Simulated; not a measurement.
# Br9V2, PBE: a self-consistent calculation at fixed positions

Program: an electronic-structure code (development build), plane waves with its own PAW datasets. The cell is a crystal's, with a point defect. It was generated, and needn't be a real material.

## Input

Lengths are in Å, energies in eV and positions fractional. Keys for the starting density, mixing and convergence are left out.

```yaml
crystal:
  lattice:
    - [6.878252, -0.275921, 0.155606]
    - [-3.410386, 9.202276, -0.079436]
    - [-2.619123, -0.996214, 5.510696]
  atoms:
    - { symbol: Br, position: [0.39081, 0.144183, 0.876263] }
    - { symbol: Br, position: [0.622399, 0.860119, 0.120326] }
    - { symbol: Br, position: [0.180988, 0.439774, 0.908202] }
    - { symbol: Br, position: [0.813519, 0.5425, 0.078425] }
    - { symbol: Br, position: [0.987471, 0.255976, 0.295649] }
    - { symbol: Br, position: [0.009445, 0.750993, 0.692388] }
    - { symbol: V, position: [0.233333, 0.221692, 0.113412] }
    - { symbol: V, position: [0.753858, 0.768962, 0.877141] }
    - { symbol: Br, position: [0.806348, 0.042095, 0.751473] }
    - { symbol: Br, position: [0.603408, 0.345695, 0.46818] }
    - { symbol: Br, position: [0.411555, 0.666891, 0.534815] }
kpoints:
  mp_grid: { grid: [3, 2, 3], shift: [0.5, 0.5, 0.5] }
magnetization:
  spin_polarized: false
scf:
  occupations: { method: fermi_dirac, width: 0.0138 }
  lower_state_search: "off"
hamiltonian:
  pseudopotentials: { kind: paw }
  xc: pbe
basis:
  ecutwfc: 420
```

## Result

- Free energy: -30878.7975 eV per cell, -2807.1634 eV per atom (its zero depends on the PAW datasets)
- Energy extrapolated to zero smearing: -30878.7893 eV per cell
- Valence electrons: 89
- k-points at the start of the run: 9
- Spin: not polarised

Electrons near each atom are the smooth valence density's integral over a sphere (radii in Å: Br 1.40, V 1.40). The spheres may overlap, only waves up to 11 Å⁻¹ are summed, and the values aren't ionic charges.

| Atom | Electrons |
|---|---|
| Br 1 | 6.00 |
| Br 2 | 6.02 |
| Br 3 | 5.94 |
| Br 4 | 5.94 |
| Br 5 | 5.98 |
| Br 6 | 5.99 |
| V 7 | 11.90 |
| V 8 | 12.03 |
| Br 9 | 6.01 |
| Br 10 | 5.99 |
| Br 11 | 6.03 |

Long-wave Fourier components of the smooth valence density, as its integral over the cell times exp(-iG·r), in electrons:

| h k l | d, Å | Re | Im |
|---|---|---|---|
| 0 1 0 | 8.887 | -1.37 | -2.09 |
| 1 -1 0 | 6.142 | 21.1 | 5.91 |
| 1 0 0 | 5.724 | 1.51 | 6.26 |
| 0 0 1 | 5.568 | 19.3 | 6.45 |
| 1 0 -1 | 5.306 | 11.8 | -1.26 |
| 0 1 -1 | 5.192 | 21.4 | -6.09 |
| 1 -1 -1 | 5.043 | 12.5 | -0.77 |
| 1 -2 0 | 4.573 | 8.01 | 4.60 |
| 0 2 0 | 4.444 | -23.3 | -1.88 |
| 0 1 1 | 4.355 | -12.6 | 3.00 |
| 1 1 -1 | 4.187 | -15.3 | -2.49 |
| 1 1 0 | 4.088 | -22.6 | 1.63 |
| 0 2 -1 | 3.856 | -6.02 | -3.49 |
| 1 -2 -1 | 3.823 | -13.7 | 1.62 |

This state isn't known to be the ground state.
